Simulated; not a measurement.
# Fe2N2, r2SCAN with spin-orbit coupling: a self-consistent calculation at fixed positions

Program: an electronic-structure code (development build), plane waves with its own PAW datasets. The cell matches entry 1535284 of the Crystallography Open Database, at 1.045 times its volume per atom.

## Input

Lengths are in Å, energies in eV and positions fractional. Keys for the starting density, mixing and convergence are left out.

```yaml
crystal:
  lattice:
    - [2.185425, 2.185425, 4.37085]
    - [4.37085, 2.185425, 2.185425]
    - [2.185425, 4.37085, 2.185425]
  atoms:
    - { symbol: Fe, position: [0.0, 0.0, 0.0], spin: 4, spin_axis: [0.40825, 0.8165, 0.40825] }
    - { symbol: Fe, position: [0.5, 0.5, 0.5], spin: -4, spin_axis: [0.40825, 0.8165, 0.40825] }
    - { symbol: "N", position: [0.125, 0.125, 0.125] }
    - { symbol: "N", position: [0.625, 0.625, 0.625] }
kpoints:
  mp_grid: { grid: [7, 7, 7], shift: [0.0, 0.0, 0.0] }
magnetization:
  noncollinear: true
  spin_orbit: true
scf:
  occupations: { method: fermi_dirac }
hamiltonian:
  pseudopotentials: { kind: paw_fr }
  xc: r2scan
basis:
  ecutwfc: 500
```

## Result

- Free energy: -9739.1000 eV per cell, -2434.7750 eV per atom (its zero depends on the PAW datasets)
- Energy extrapolated to zero smearing: -9739.0701 eV per cell
- Valence electrons: 42
- k-points at the start of the run: 100
- Spin: spinor wavefunctions
- Total spin moment of the cell: about (0.0, 0.0, 0.0) μB

Electrons near each atom are the smooth valence density's integral over a sphere (radii in Å: Fe 1.40, N 1.02). The spheres may overlap, only waves up to 11 Å⁻¹ are summed, and the values aren't ionic charges. The spin moments are the program's own, under a smooth weight round each atom that overlaps its neighbours', so an atom can show some of a neighbour's spin and they needn't add up to the total.

| Atom | Electrons | Spin moment (x, y, z), μB |
|---|---|---|
| Fe 1 | 16.47 | 1.25, 2.50, 1.25 |
| Fe 2 | 16.47 | -1.25, -2.50, -1.25 |
| N 3 | 5.09 | -0.17, -0.34, -0.17 |
| N 4 | 5.09 | 0.17, 0.34, 0.17 |

Long-wave Fourier components of the smooth valence density, as its integral over the cell times exp(-iG·r), in electrons:

| h k l | d, Å | Re | Im |
|---|---|---|---|
| 0 1 1 | 2.523 | 20.3 | -5.91 |
| 1 0 1 | 2.523 | 20.3 | -5.91 |
| 1 1 0 | 2.523 | 20.3 | -5.91 |
| 2 2 2 | 2.523 | 20.2 | 5.84 |
| 1 2 1 | 2.185 | 13.4 | 0.00 |
| 1 1 2 | 2.185 | 13.4 | 0.00 |
| 2 1 1 | 2.185 | 13.4 | 0.00 |
| 0 1 -1 | 1.545 | 14.7 | 0.00 |
| 1 -1 0 | 1.545 | 14.7 | 0.00 |
| 2 3 3 | 1.545 | 14.7 | -0.01 |
| 3 2 3 | 1.545 | 14.7 | -0.01 |
| 3 3 2 | 1.545 | 14.7 | -0.01 |
| 1 0 -1 | 1.545 | 14.7 | 0.00 |
| 3 4 3 | 1.318 | 9.55 | -1.24 |

This state isn't known to be the ground state.
